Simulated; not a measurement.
# O4K2F2S2, PBE: a self-consistent calculation at fixed positions

Program: an electronic-structure code (development build), plane waves with its own PAW datasets. The cell is strained, with displaced atoms. It was generated, and needn't be a real material.

## Input

Lengths are in Å, energies in eV and positions fractional. Keys for the starting density, mixing and convergence are left out.

```yaml
crystal:
  lattice:
    - [7.058104, 0.05087, 0.031895]
    - [0.041378, 5.553784, -0.097002]
    - [-1.417765, -0.086362, 4.503076]
  atoms:
    - { symbol: O, position: [0.691961, 0.072219, 0.327312] }
    - { symbol: O, position: [0.310051, 0.524105, 0.636121] }
    - { symbol: O, position: [0.317068, 0.961653, 0.686273] }
    - { symbol: O, position: [0.696781, 0.437952, 0.34268] }
    - { symbol: K, position: [0.291496, 0.243049, 0.14495] }
    - { symbol: K, position: [0.727711, 0.722217, 0.901804] }
    - { symbol: F, position: [0.8829, 0.262869, 0.795997] }
    - { symbol: F, position: [0.113203, 0.770553, 0.211239] }
    - { symbol: S, position: [0.823122, 0.245821, 0.451275] }
    - { symbol: S, position: [0.172858, 0.717277, 0.578453] }
kpoints:
  mp_grid: { grid: [3, 3, 4], shift: [0.0, 0.0, 0.0] }
magnetization:
  spin_polarized: false
scf:
  occupations: { method: fermi_dirac }
  lower_state_search: "off"
hamiltonian:
  pseudopotentials: { kind: paw }
  xc: pbe
basis:
  ecutwfc: 420
```

## Result

- Free energy: -8765.1984 eV per cell, -876.5198 eV per atom (its zero depends on the PAW datasets)
- Energy extrapolated to zero smearing: -8765.1984 eV per cell
- Valence electrons: 68
- k-points at the start of the run: 19
- Spin: not polarised

Electrons near each atom are the smooth valence density's integral over a sphere (radii in Å: O 0.95, K 1.40, F 0.96, S 1.32). The spheres may overlap, only waves up to 11 Å⁻¹ are summed, and the values aren't ionic charges.

| Atom | Electrons |
|---|---|
| O 1 | 6.15 |
| O 2 | 5.98 |
| O 3 | 5.66 |
| O 4 | 6.08 |
| K 5 | 7.83 |
| K 6 | 7.81 |
| F 7 | 6.86 |
| F 8 | 6.75 |
| S 9 | 9.91 |
| S 10 | 7.58 |

Long-wave Fourier components of the smooth valence density, as its integral over the cell times exp(-iG·r), in electrons:

| h k l | d, Å | Re | Im |
|---|---|---|---|
| 1 0 0 | 6.742 | 2.95 | 0.56 |
| 0 1 0 | 5.551 | -1.55 | -2.67 |
| 0 0 1 | 4.507 | -5.45 | -1.19 |
| 1 0 -1 | 4.396 | -1.45 | 0.73 |
| 1 1 0 | 4.293 | 7.54 | -0.14 |
| 1 -1 0 | 4.277 | -8.11 | -3.14 |
| 0 1 -1 | 3.559 | 5.86 | 3.94 |
| 1 1 -1 | 3.508 | -24.9 | -1.18 |
| 0 1 1 | 3.442 | -2.42 | 0.65 |
| 1 -1 -1 | 3.387 | 22.6 | -1.33 |
| 2 0 0 | 3.371 | -25.8 | 1.86 |
| 1 0 1 | 3.321 | 4.39 | 1.59 |
| 2 0 -1 | 3.190 | 19.7 | -0.80 |
| 2 1 0 | 2.886 | 15.7 | 1.30 |

This state isn't known to be the ground state.
